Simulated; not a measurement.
# Ir8B8Ce4, PBE: a self-consistent calculation at fixed positions

Program: an electronic-structure code (development build), plane waves with its own PAW datasets. The cell is a slab in vacuum. It was generated, and needn't be a real material.

## Input

Lengths are in Å, energies in eV and positions fractional. Keys for the starting density, mixing and convergence are left out.

```yaml
crystal:
  lattice:
    - [5.49563, 0.0, 0.0]
    - [-1.45142, 5.890199, 0.0]
    - [0.0, 0.0, 21.685551]
  atoms:
    - { symbol: Ir, position: [0.859748, 0.910449, 0.05229] }
    - { symbol: Ir, position: [0.366297, 0.512465, 0.255703] }
    - { symbol: Ir, position: [0.979867, 0.302191, 0.099069] }
    - { symbol: Ir, position: [0.449226, 0.934954, 0.317019] }
    - { symbol: Ir, position: [0.624, 0.739163, 0.15804] }
    - { symbol: Ir, position: [0.095264, 0.373049, 0.363073] }
    - { symbol: Ir, position: [0.502441, 0.29077, 0.101231] }
    - { symbol: Ir, position: [0.964638, 0.926362, 0.3156] }
    - { symbol: B, position: [0.205406, 0.175166, 0.034599] }
    - { symbol: B, position: [0.67042, 0.790461, 0.244035] }
    - { symbol: B, position: [0.67641, 0.045096, 0.109806] }
    - { symbol: B, position: [0.15163, 0.671499, 0.315855] }
    - { symbol: B, position: [0.282529, 0.441738, 0.172038] }
    - { symbol: B, position: [0.732779, 0.073786, 0.380006] }
    - { symbol: B, position: [0.791672, 0.583308, 0.093739] }
    - { symbol: B, position: [0.287809, 0.190074, 0.303967] }
    - { symbol: Ce, position: [0.169588, 0.899128, 0.179566] }
    - { symbol: Ce, position: [0.648592, 0.538232, 0.393603] }
    - { symbol: Ce, position: [0.310226, 0.696456, 0.030484] }
    - { symbol: Ce, position: [0.745731, 0.299777, 0.232766] }
kpoints:
  mp_grid: { grid: [4, 3, 1], shift: [0.5, 0.5, 0.0] }
magnetization:
  spin_polarized: false
scf:
  occupations: { method: fermi_dirac }
  lower_state_search: "off"
hamiltonian:
  pseudopotentials: { kind: paw }
  xc: pbe
basis:
  ecutwfc: 420
```

## Result

- Free energy: -123036.6872 eV per cell, -6151.8344 eV per atom (its zero depends on the PAW datasets)
- Energy extrapolated to zero smearing: -123036.1669 eV per cell
- Valence electrons: 208
- k-points at the start of the run: 6
- Spin: not polarised

Electrons near each atom are the smooth valence density's integral over a sphere (radii in Å: Ir 1.40, B 1.15, Ce 1.40). The spheres may overlap, only waves up to 11 Å⁻¹ are summed, and the values aren't ionic charges.

| Atom | Electrons |
|---|---|
| Ir 1 | 16.42 |
| Ir 2 | 16.65 |
| Ir 3 | 16.45 |
| Ir 4 | 16.51 |
| Ir 5 | 16.68 |
| Ir 6 | 16.14 |
| Ir 7 | 16.42 |
| Ir 8 | 16.34 |
| B 9 | 2.78 |
| B 10 | 3.33 |
| B 11 | 3.84 |
| B 12 | 3.45 |
| B 13 | 3.16 |
| B 14 | 2.69 |
| B 15 | 3.24 |
| B 16 | 3.31 |
| Ce 17 | 9.36 |
| Ce 18 | 9.30 |
| Ce 19 | 9.30 |
| Ce 20 | 9.38 |

Long-wave Fourier components of the smooth valence density, as its integral over the cell times exp(-iG·r), in electrons:

| h k l | d, Å | Re | Im |
|---|---|---|---|
| 0 0 1 | 21.686 | 40.5 | -149 |
| 0 0 2 | 10.843 | -33.3 | -21.2 |
| 0 0 3 | 7.229 | 31.3 | -33.9 |
| 0 1 0 | 5.890 | -0.65 | 3.18 |
| 0 1 1 | 5.684 | 8.57 | 2.76 |
| 0 1 -1 | 5.684 | 3.63 | -0.43 |
| 0 0 4 | 5.421 | -29.8 | -50.9 |
| 1 0 0 | 5.336 | -3.43 | 3.12 |
| 1 0 1 | 5.181 | -2.41 | 16.0 |
| 1 0 -1 | 5.181 | -1.32 | 1.44 |
| 0 1 2 | 5.176 | -2.70 | -5.69 |
| 0 1 -2 | 5.176 | 4.97 | -7.17 |
| 1 0 2 | 4.788 | 29.3 | 19.1 |
| 1 0 -2 | 4.788 | -1.85 | 0.88 |

This state isn't known to be the ground state.
